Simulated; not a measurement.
# Te2Th2O2, PBE: a self-consistent calculation at fixed positions

Program: an electronic-structure code (development build), plane waves with its own PAW datasets. The cell is strained, with displaced atoms. It was generated, and needn't be a real material.

## Input

Lengths are in Å, energies in eV and positions fractional. Keys for the starting density, mixing and convergence are left out.

```yaml
crystal:
  lattice:
    - [4.035022, 0.00833, -0.057907]
    - [0.00833, 4.048218, -0.014684]
    - [-0.106022, -0.026886, 7.454042]
  atoms:
    - { symbol: Te, position: [0.274708, 0.248265, 0.60044] }
    - { symbol: Te, position: [0.685905, 0.792305, 0.366483] }
    - { symbol: Th, position: [0.228789, 0.307175, 0.193693] }
    - { symbol: Th, position: [0.791277, 0.726079, 0.832223] }
    - { symbol: O, position: [0.764238, 0.260297, 0.006373] }
    - { symbol: O, position: [0.259137, 0.729365, 0.002635] }
kpoints:
  mp_grid: { grid: [5, 5, 3], shift: [0.5, 0.5, 0.5] }
magnetization:
  spin_polarized: false
scf:
  occupations: { method: fermi_dirac }
  lower_state_search: "off"
hamiltonian:
  pseudopotentials: { kind: paw }
  xc: pbe
basis:
  ecutwfc: 420
```

## Result

- Free energy: -41571.4527 eV per cell, -6928.5755 eV per atom (its zero depends on the PAW datasets)
- Energy extrapolated to zero smearing: -41571.4495 eV per cell
- Valence electrons: 68
- k-points at the start of the run: 38
- Spin: not polarised

Electrons near each atom are the smooth valence density's integral over a sphere (radii in Å: Te 1.40, Th 1.40, O 0.95). The spheres may overlap, only waves up to 11 Å⁻¹ are summed, and the values aren't ionic charges.

| Atom | Electrons |
|---|---|
| Te 1 | 14.32 |
| Te 2 | 14.38 |
| Th 3 | 8.72 |
| Th 4 | 8.61 |
| O 5 | 5.73 |
| O 6 | 5.76 |

Long-wave Fourier components of the smooth valence density, as its integral over the cell times exp(-iG·r), in electrons:

| h k l | d, Å | Re | Im |
|---|---|---|---|
| 0 0 1 | 7.452 | -1.78 | -3.23 |
| 0 1 0 | 4.048 | -0.96 | -0.16 |
| 1 0 0 | 4.034 | -3.81 | -0.98 |
| 0 0 2 | 3.726 | 4.98 | 1.01 |
| 1 0 -1 | 3.591 | 0.66 | -0.02 |
| 0 1 -1 | 3.568 | -8.97 | 3.57 |
| 0 1 1 | 3.546 | 1.06 | 1.59 |
| 1 0 1 | 3.506 | 9.86 | 5.28 |
| 1 1 0 | 2.863 | -16.1 | 0.88 |
| 1 -1 0 | 2.852 | 13.5 | 5.27 |
| 1 0 -2 | 2.777 | 20.3 | -0.91 |
| 0 1 -2 | 2.751 | 21.5 | -5.43 |
| 0 1 2 | 2.732 | -21.3 | -0.34 |
| 1 0 2 | 2.699 | -20.7 | -4.31 |

This state isn't known to be the ground state.
